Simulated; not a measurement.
# CeIn2, PBE: a self-consistent calculation at fixed positions

Program: an electronic-structure code (development build), plane waves with its own PAW datasets. The cell is a crystal's, with a point defect. It was generated, and needn't be a real material.

## Input

Lengths are in Å, energies in eV and positions fractional. Keys for the starting density, mixing and convergence are left out.

```yaml
crystal:
  lattice:
    - [4.70099, 0.018534, 0.033067]
    - [0.018534, 4.635975, 0.050965]
    - [0.033067, 0.050965, 4.720956]
  atoms:
    - { symbol: Ce, position: [0.971331, 0.048539, 0.940152] }
    - { symbol: In, position: [0.942856, 0.479986, 0.434445] }
    - { symbol: In, position: [0.500874, 0.48551, 0.045739] }
kpoints:
  mp_grid: { grid: [4, 4, 4], shift: [0.0, 0.0, 0.5] }
magnetization:
  spin_polarized: false
scf:
  occupations: { method: fermi_dirac }
  lower_state_search: "off"
hamiltonian:
  pseudopotentials: { kind: paw }
  xc: pbe
basis:
  ecutwfc: 420
```

## Result

- Free energy: -17770.9925 eV per cell, -5923.6642 eV per atom (its zero depends on the PAW datasets)
- Energy extrapolated to zero smearing: -17770.8324 eV per cell
- Valence electrons: 38
- k-points at the start of the run: 32
- Spin: not polarised

Electrons near each atom are the smooth valence density's integral over a sphere (radii in Å: Ce 1.40, In 1.40). The spheres may overlap, only waves up to 11 Å⁻¹ are summed, and the values aren't ionic charges.

| Atom | Electrons |
|---|---|
| Ce 1 | 9.31 |
| In 2 | 11.51 |
| In 3 | 11.49 |

Long-wave Fourier components of the smooth valence density, as its integral over the cell times exp(-iG·r), in electrons:

| h k l | d, Å | Re | Im |
|---|---|---|---|
| 0 0 1 | 4.720 | 7.69 | -4.12 |
| 1 0 0 | 4.700 | 7.00 | 5.04 |
| 0 1 0 | 4.635 | -12.7 | -4.56 |
| 1 0 1 | 3.354 | -9.23 | -0.48 |
| 0 1 1 | 3.344 | 4.26 | 6.07 |
| 1 1 0 | 3.313 | 6.08 | -3.80 |
| 1 0 -1 | 3.308 | -10.8 | -2.88 |
| 1 -1 0 | 3.288 | 4.67 | -0.20 |
| 0 1 -1 | 3.272 | 4.20 | -8.47 |
| 1 1 1 | 2.745 | 14.8 | 5.03 |
| 1 -1 -1 | 2.705 | 17.1 | 0.40 |
| 1 -1 1 | 2.691 | 14.1 | 4.32 |
| 1 1 -1 | 2.680 | 16.3 | 1.19 |
| 0 0 2 | 2.360 | 11.0 | 2.94 |

This state isn't known to be the ground state.
